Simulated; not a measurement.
# OH2, r2SCAN: a self-consistent calculation at fixed positions

Program: an electronic-structure code (development build), plane waves with its own PAW datasets. The system is an isolated atom, molecule or cluster in a periodic box.

## Input

Lengths are in Å, energies in eV and positions fractional. Keys for the starting density, mixing and convergence are left out.

```yaml
crystal:
  lattice:
    - [10.85962, 0.0, 0.0]
    - [0.0, 11.789689, 0.0]
    - [0.0, 0.0, 11.170126]
  atoms:
    - { symbol: O, position: [0.477159835, 0.512029086, 0.536104193] }
    - { symbol: H, position: [0.486124757, 0.560482514, 0.463895807] }
    - { symbol: H, position: [0.522840165, 0.439517486, 0.514501344] }
kpoints:
  mp_grid: { grid: [1, 1, 1], shift: [0.0, 0.0, 0.0] }
magnetization:
  spin_polarized: false
scf:
  occupations: { method: fermi_dirac }
  lower_state_search: "off"
hamiltonian:
  pseudopotentials: { kind: paw }
  xc: r2scan
basis:
  ecutwfc: 500
```

## Result

- Free energy: -600.2703 eV per cell, -200.0901 eV per atom (its zero depends on the PAW datasets)
- Energy extrapolated to zero smearing: -600.2703 eV per cell
- Valence electrons: 8
- k-points at the start of the run: 1
- Spin: not polarised

Electrons near each atom are the smooth valence density's integral over a sphere (radii in Å: O 0.95, H 0.66). The spheres may overlap, only waves up to 11 Å⁻¹ are summed, and the values aren't ionic charges.

| Atom | Electrons |
|---|---|
| O 1 | 5.90 |
| H 2 | 0.99 |
| H 3 | 0.93 |

Long-wave Fourier components of the smooth valence density, as its integral over the cell times exp(-iG·r), in electrons:

| h k l | d, Å | Re | Im |
|---|---|---|---|
| 0 1 0 | 11.790 | -7.70 | 0.49 |
| 0 0 1 | 11.170 | -7.59 | 1.36 |
| 1 0 0 | 10.860 | -7.67 | -0.88 |
| 0 1 1 | 8.109 | 7.26 | -1.78 |
| 0 1 -1 | 8.109 | 7.35 | 0.87 |
| 1 1 0 | 7.987 | 7.48 | 0.39 |
| 1 -1 0 | 7.987 | 7.28 | 1.33 |
| 1 0 1 | 7.786 | 7.45 | -0.47 |
| 1 0 -1 | 7.786 | 7.11 | 2.14 |
| 1 1 1 | 6.497 | -7.22 | 0.91 |
| 1 1 -1 | 6.497 | -6.98 | -1.65 |
| 1 -1 1 | 6.497 | -7.13 | 0.01 |
| 1 -1 -1 | 6.497 | -6.70 | -2.51 |
| 0 2 0 | 5.895 | 6.87 | -0.90 |

This state isn't known to be the ground state.
